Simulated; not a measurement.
# KB2O5Cu, a composed functional: a self-consistent calculation at fixed positions

Program: an electronic-structure code (development build), plane waves with its own PAW datasets. The cell is a known structure type with other elements put in, then strained and with its atoms displaced. It was generated, and needn't be a real material.

## Input

Lengths are in Å, energies in eV and positions fractional. Keys for the starting density, mixing and convergence are left out.

```yaml
crystal:
  lattice:
    - [3.224333, 4.53562, 0.026382]
    - [3.189154, -4.510727, -0.012466]
    - [0.411574, -0.015105, -3.894431]
  atoms:
    - { symbol: K, position: [0.998586, 0.996098, 0.998127] }
    - { symbol: B, position: [0.492745, 0.874722, 0.611343] }
    - { symbol: B, position: [0.132365, 0.516037, 0.398436] }
    - { symbol: O, position: [0.23914, 0.760772, 0.503023] }
    - { symbol: O, position: [0.5457, 0.0893, 0.759936] }
    - { symbol: O, position: [0.912005, 0.453358, 0.24997] }
    - { symbol: O, position: [0.664028, 0.766018, 0.538988] }
    - { symbol: O, position: [0.239209, 0.332075, 0.45662] }
    - { symbol: Cu, position: [0.589474, 0.40695, 0.505227] }
kpoints:
  mp_grid: { grid: [4, 4, 5], shift: [0.0, 0.0, 0.5] }
magnetization:
  spin_polarized: false
scf:
  occupations: { method: fermi_dirac }
  lower_state_search: "off"
hamiltonian:
  pseudopotentials: { kind: paw }
  xc: { exchange: r2scan, correlation: pbe }
basis:
  ecutwfc: 500
```

## Result

- Free energy: -11333.5701 eV per cell, -1259.2856 eV per atom (its zero depends on the PAW datasets)
- Energy extrapolated to zero smearing: -11333.5656 eV per cell
- Valence electrons: 64
- k-points at the start of the run: 42
- Spin: not polarised

Electrons near each atom are the smooth valence density's integral over a sphere (radii in Å: K 1.40, B 1.15, O 0.95, Cu 1.40). The spheres may overlap, only waves up to 11 Å⁻¹ are summed, and the values aren't ionic charges.

| Atom | Electrons |
|---|---|
| K 1 | 7.87 |
| B 2 | 5.68 |
| B 3 | 5.59 |
| O 4 | 6.04 |
| O 5 | 5.92 |
| O 6 | 5.88 |
| O 7 | 5.91 |
| O 8 | 5.87 |
| Cu 9 | 19.13 |

Long-wave Fourier components of the smooth valence density, as its integral over the cell times exp(-iG·r), in electrons:

| h k l | d, Å | Re | Im |
|---|---|---|---|
| 1 0 0 | 5.235 | -10.5 | 5.69 |
| 0 1 0 | 5.192 | -9.94 | -5.87 |
| 1 -1 0 | 4.523 | 3.81 | -10.1 |
| 0 0 1 | 3.895 | -26.9 | 0.62 |
| 0 1 1 | 3.258 | 18.4 | 12.3 |
| 1 0 1 | 3.251 | 17.9 | -12.5 |
| 1 1 0 | 3.190 | 8.52 | 0.64 |
| 1 0 -1 | 3.012 | 20.6 | 8.82 |
| 0 1 -1 | 2.991 | 20.3 | -7.78 |
| 1 -1 -1 | 2.964 | -2.98 | 7.22 |
| 1 -1 1 | 2.939 | -2.06 | 7.26 |
| 2 -1 0 | 2.735 | 6.29 | 13.2 |
| 1 -2 0 | 2.717 | 7.08 | 13.4 |
| 2 0 0 | 2.617 | 6.18 | -16.2 |

This state isn't known to be the ground state.
